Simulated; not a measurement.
# Cs3Cl6Sc, PBE: a self-consistent calculation at fixed positions

Program: an electronic-structure code (development build), plane waves with its own PAW datasets. The cell is strained, with displaced atoms. It was generated, and needn't be a real material.

## Input

Lengths are in Å, energies in eV and positions fractional. Keys for the starting density, mixing and convergence are left out.

```yaml
crystal:
  lattice:
    - [0.074745, 5.543429, 5.420115]
    - [5.472058, 0.042926, 5.451934]
    - [5.570527, 5.673717, -0.055544]
  atoms:
    - { symbol: Cs, position: [0.247887, 0.253483, 0.258251] }
    - { symbol: Cs, position: [0.745075, 0.747253, 0.743485] }
    - { symbol: Cs, position: [0.489902, 0.499855, 0.505449] }
    - { symbol: Cl, position: [0.224866, 0.761552, 0.770847] }
    - { symbol: Cl, position: [0.749143, 0.234836, 0.764535] }
    - { symbol: Cl, position: [0.759794, 0.238132, 0.233979] }
    - { symbol: Cl, position: [0.234934, 0.76503, 0.234625] }
    - { symbol: Cl, position: [0.757344, 0.763826, 0.230352] }
    - { symbol: Cl, position: [0.228371, 0.25409, 0.757698] }
    - { symbol: Sc, position: [0.992219, 0.006397, 0.000798] }
kpoints:
  mp_grid: { grid: [3, 3, 3], shift: [0.5, 0.5, 0.0] }
magnetization:
  spin_polarized: false
scf:
  occupations: { method: fermi_dirac }
  lower_state_search: "off"
hamiltonian:
  pseudopotentials: { kind: paw }
  xc: pbe
basis:
  ecutwfc: 420
```

## Result

- Free energy: -25644.2420 eV per cell, -2564.4242 eV per atom (its zero depends on the PAW datasets)
- Energy extrapolated to zero smearing: -25644.2420 eV per cell
- Valence electrons: 80
- k-points at the start of the run: 14
- Spin: not polarised

Electrons near each atom are the smooth valence density's integral over a sphere (radii in Å: Cs 1.40, Cl 1.28, Sc 1.40). The spheres may overlap, only waves up to 11 Å⁻¹ are summed, and the values aren't ionic charges.

| Atom | Electrons |
|---|---|
| Cs 1 | 6.67 |
| Cs 2 | 6.67 |
| Cs 3 | 6.85 |
| Cl 4 | 6.24 |
| Cl 5 | 6.23 |
| Cl 6 | 6.24 |
| Cl 7 | 6.22 |
| Cl 8 | 6.23 |
| Cl 9 | 6.25 |
| Sc 10 | 9.29 |

Long-wave Fourier components of the smooth valence density, as its integral over the cell times exp(-iG·r), in electrons:

| h k l | d, Å | Re | Im |
|---|---|---|---|
| 0 0 1 | 6.471 | 5.39 | 0.22 |
| 1 1 1 | 6.386 | 5.33 | -0.06 |
| 0 1 0 | 6.321 | 4.54 | -0.37 |
| 1 0 0 | 6.273 | 5.26 | 0.16 |
| 1 0 1 | 5.585 | 14.5 | 1.11 |
| 0 1 1 | 5.482 | 14.6 | -0.53 |
| 1 1 0 | 5.463 | 14.3 | 1.53 |
| 1 1 2 | 3.975 | 11.9 | -0.05 |
| 0 1 -1 | 3.936 | 11.9 | 1.00 |
| 1 0 -1 | 3.877 | 11.8 | 0.89 |
| 2 1 1 | 3.875 | 11.5 | 0.28 |
| 1 2 1 | 3.862 | 11.5 | 0.44 |
| 1 -1 0 | 3.852 | 11.5 | 1.21 |
| 1 0 2 | 3.401 | 3.50 | 0.28 |

This state isn't known to be the ground state.
